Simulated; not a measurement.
# Cu2P2Na4, r2SCAN: a self-consistent calculation at fixed positions

Program: an electronic-structure code (development build), plane waves with its own PAW datasets. The cell is strained, with displaced atoms. It was generated, and needn't be a real material.

## Input

Lengths are in Å, energies in eV and positions fractional. Keys for the starting density, mixing and convergence are left out.

```yaml
crystal:
  lattice:
    - [4.430722, 3.559667, -0.008402]
    - [4.430839, -3.559813, -0.042749]
    - [0.031269, -0.02608, -5.392629]
  atoms:
    - { symbol: Cu, position: [0.487216, 0.502968, 0.979678] }
    - { symbol: Cu, position: [0.506608, 0.479506, 0.527627] }
    - { symbol: P, position: [0.24766, 0.754768, 0.760957] }
    - { symbol: P, position: [0.73646, 0.255816, 0.27439] }
    - { symbol: Na, position: [0.678797, 0.980218, 0.73299] }
    - { symbol: Na, position: [0.312344, 0.018614, 0.247603] }
    - { symbol: Na, position: [0.955521, 0.688653, 0.251463] }
    - { symbol: Na, position: [0.032206, 0.304402, 0.749709] }
kpoints:
  mp_grid: { grid: [3, 3, 4], shift: [0.0, 0.5, 0.0] }
magnetization:
  spin_polarized: false
scf:
  occupations: { method: fermi_dirac }
  lower_state_search: "off"
hamiltonian:
  pseudopotentials: { kind: paw }
  xc: r2scan
basis:
  ecutwfc: 500
```

## Result

- Free energy: -20738.5793 eV per cell, -2592.3224 eV per atom (its zero depends on the PAW datasets)
- Energy extrapolated to zero smearing: -20738.5788 eV per cell
- Valence electrons: 84
- k-points at the start of the run: 19
- Spin: not polarised

Electrons near each atom are the smooth valence density's integral over a sphere (radii in Å: Cu 1.40, P 1.39, Na 1.40). The spheres may overlap, only waves up to 11 Å⁻¹ are summed, and the values aren't ionic charges.

| Atom | Electrons |
|---|---|
| Cu 1 | 18.75 |
| Cu 2 | 18.78 |
| P 3 | 4.68 |
| P 4 | 4.61 |
| Na 5 | 8.24 |
| Na 6 | 8.21 |
| Na 7 | 8.21 |
| Na 8 | 8.23 |

Long-wave Fourier components of the smooth valence density, as the integral over the cell of the density times exp(-iG·r), in electrons:

| h k l | d, Å | Re | Im |
|---|---|---|---|
| 1 0 0 | 5.550 | -26.1 | -0.27 |
| 0 1 0 | 5.550 | -24.6 | -1.99 |
| 0 0 1 | 5.392 | -1.03 | 5.20 |
| 1 1 0 | 4.431 | 23.5 | 1.83 |
| 0 1 1 | 3.896 | 5.59 | -1.54 |
| 1 0 -1 | 3.868 | 4.24 | 1.36 |
| 1 0 1 | 3.867 | -3.87 | -8.18 |
| 0 1 -1 | 3.839 | -7.38 | 7.19 |
| 1 -1 0 | 3.560 | 19.8 | -1.69 |
| 1 1 1 | 3.443 | -0.34 | 3.82 |
| 1 1 -1 | 3.404 | 1.01 | -6.11 |
| 1 -1 -1 | 2.984 | 26.2 | -0.59 |
| 1 -1 1 | 2.958 | -25.0 | 6.94 |
| 2 0 0 | 2.775 | 27.8 | 1.20 |

This state isn't known to be the ground state.
